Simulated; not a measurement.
# Cl12Ga4, a composed functional: a self-consistent calculation at fixed positions

Program: an electronic-structure code (development build), plane waves with its own PAW datasets. The cell is a known structure type with other elements put in, then strained and with its atoms displaced. It was generated, and needn't be a real material.

## Input

Lengths are in Å, energies in eV and positions fractional. Keys for the starting density, mixing and convergence are left out.

```yaml
crystal:
  lattice:
    - [10.752623, -0.171129, -0.185657]
    - [-0.091162, 5.788358, -0.072755]
    - [-0.107189, -0.078852, 6.366461]
  atoms:
    - { symbol: Cl, position: [0.544173, 0.212038, 0.521433] }
    - { symbol: Cl, position: [0.922171, 0.24958, 0.581476] }
    - { symbol: Cl, position: [0.097035, 0.775021, 0.401645] }
    - { symbol: Cl, position: [0.375993, 0.758608, 0.406647] }
    - { symbol: Ga, position: [0.240011, 0.026389, 0.20847] }
    - { symbol: Ga, position: [0.256819, 0.482171, 0.296637] }
    - { symbol: Ga, position: [0.750333, 0.988025, 0.730095] }
    - { symbol: Ga, position: [0.739345, 0.531082, 0.717723] }
    - { symbol: Cl, position: [0.422076, 0.275034, 0.104926] }
    - { symbol: Cl, position: [0.063503, 0.267583, 0.080181] }
    - { symbol: Cl, position: [0.889139, 0.698427, 0.867998] }
    - { symbol: Cl, position: [0.59442, 0.668338, 0.900442] }
    - { symbol: Cl, position: [0.252546, 0.235954, 0.520493] }
    - { symbol: Cl, position: [0.753784, 0.727407, 0.443377] }
    - { symbol: Cl, position: [0.248132, 0.740186, 0.921798] }
    - { symbol: Cl, position: [0.738141, 0.22512, 0.054971] }
kpoints:
  mp_grid: { grid: [2, 3, 3], shift: [0.0, 0.0, 0.0] }
magnetization:
  spin_polarized: false
scf:
  occupations: { method: fermi_dirac, width: 0.0405 }
  lower_state_search: "off"
hamiltonian:
  pseudopotentials: { kind: paw }
  xc: { exchange: r2scan, correlation: pbesol }
basis:
  ecutwfc: 500
```

## Result

- Free energy: -28234.6814 eV per cell, -1764.6676 eV per atom (its zero depends on the PAW datasets)
- Energy extrapolated to zero smearing: -28234.6814 eV per cell
- Valence electrons: 136
- k-points at the start of the run: 10
- Spin: not polarised

Electrons near each atom are the smooth valence density's integral over a sphere (radii in Å: Cl 1.28, Ga 1.40). The spheres may overlap, only waves up to 11 Å⁻¹ are summed, and the values aren't ionic charges.

| Atom | Electrons |
|---|---|
| Cl 1 | 6.13 |
| Cl 2 | 6.15 |
| Cl 3 | 6.24 |
| Cl 4 | 6.35 |
| Ga 5 | 11.88 |
| Ga 6 | 12.37 |
| Ga 7 | 11.70 |
| Ga 8 | 12.59 |
| Cl 9 | 6.20 |
| Cl 10 | 6.16 |
| Cl 11 | 6.39 |
| Cl 12 | 6.27 |
| Cl 13 | 6.41 |
| Cl 14 | 6.33 |
| Cl 15 | 6.18 |
| Cl 16 | 6.16 |

Long-wave Fourier components of the smooth valence density, as its integral over the cell times exp(-iG·r), in electrons:

| h k l | d, Å | Re | Im |
|---|---|---|---|
| 1 0 0 | 10.744 | -0.88 | -1.32 |
| 0 0 1 | 6.362 | -6.83 | -1.67 |
| 0 1 0 | 5.785 | -3.27 | -1.01 |
| 1 0 -1 | 5.559 | 49.6 | -1.02 |
| 1 0 1 | 5.393 | -48.3 | 1.71 |
| 2 0 0 | 5.372 | -46.2 | 0.51 |
| 1 -1 0 | 5.163 | 7.60 | -3.25 |
| 1 1 0 | 5.026 | -3.26 | -0.93 |
| 0 1 -1 | 4.336 | 10.9 | 1.09 |
| 0 1 1 | 4.226 | -9.02 | -3.25 |
| 2 0 -1 | 4.176 | 4.18 | -2.20 |
| 2 0 1 | 4.036 | 2.27 | -3.80 |
| 1 -1 1 | 4.022 | -2.01 | -0.74 |
| 1 1 -1 | 4.020 | 1.05 | -3.43 |

This state isn't known to be the ground state.
